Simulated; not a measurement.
# CdAu, r2SCAN: a self-consistent calculation at fixed positions

Program: an electronic-structure code (development build), plane waves with its own PAW datasets. The cell is a known structure type with other elements put in, then strained and with its atoms displaced. It was generated, and needn't be a real material.

## Input

Lengths are in Å, energies in eV and positions fractional. Keys for the starting density, mixing and convergence are left out.

```yaml
crystal:
  lattice:
    - [3.449084, 0.034479, 0.008474]
    - [0.034479, 3.358122, 0.022725]
    - [0.010559, 0.028317, 4.159525]
  atoms:
    - { symbol: Cd, position: [0.982169, 0.931107, 0.964601] }
    - { symbol: Au, position: [0.53743, 0.513927, 0.532724] }
kpoints:
  mp_grid: { grid: [5, 5, 4], shift: [0.5, 0.0, 0.0] }
magnetization:
  spin_polarized: false
scf:
  occupations: { method: gaussian, width: 0.078 }
  lower_state_search: "off"
hamiltonian:
  pseudopotentials: { kind: paw }
  xc: r2scan
basis:
  ecutwfc: 500
```

## Result

- Free energy: -21431.4971 eV per cell, -10715.7486 eV per atom (its zero depends on the PAW datasets)
- Energy extrapolated to zero smearing: -21431.4965 eV per cell
- Valence electrons: 39
- k-points at the start of the run: 51
- Spin: not polarised

Electrons near each atom are the smooth valence density's integral over a sphere (radii in Å: Cd 1.40, Au 1.40). The spheres may overlap, only waves up to 11 Å⁻¹ are summed, and the values aren't ionic charges.

| Atom | Electrons |
|---|---|
| Cd 1 | 18.57 |
| Au 2 | 17.71 |

Long-wave Fourier components of the smooth valence density, as its integral over the cell times exp(-iG·r), in electrons:

| h k l | d, Å | Re | Im |
|---|---|---|---|
| 0 0 1 | 4.159 | 1.20 | 6.54 |
| 1 0 0 | 3.449 | 1.76 | 4.72 |
| 0 1 0 | 3.357 | 0.26 | 7.20 |
| 1 0 1 | 2.661 | 21.0 | -0.42 |
| 1 0 -1 | 2.648 | 22.5 | -1.65 |
| 0 1 1 | 2.630 | 19.5 | 4.43 |
| 0 1 -1 | 2.595 | 21.9 | 3.73 |
| 1 1 0 | 2.430 | 18.6 | 2.92 |
| 1 -1 0 | 2.382 | 19.7 | -4.88 |
| 1 1 1 | 2.110 | 0.47 | 10.8 |
| 1 1 -1 | 2.086 | 1.74 | 3.99 |
| 0 0 2 | 2.080 | 15.7 | 1.16 |
| 1 -1 -1 | 2.072 | 0.82 | -5.45 |
| 1 -1 1 | 2.061 | 2.62 | 1.62 |

This state isn't known to be the ground state.
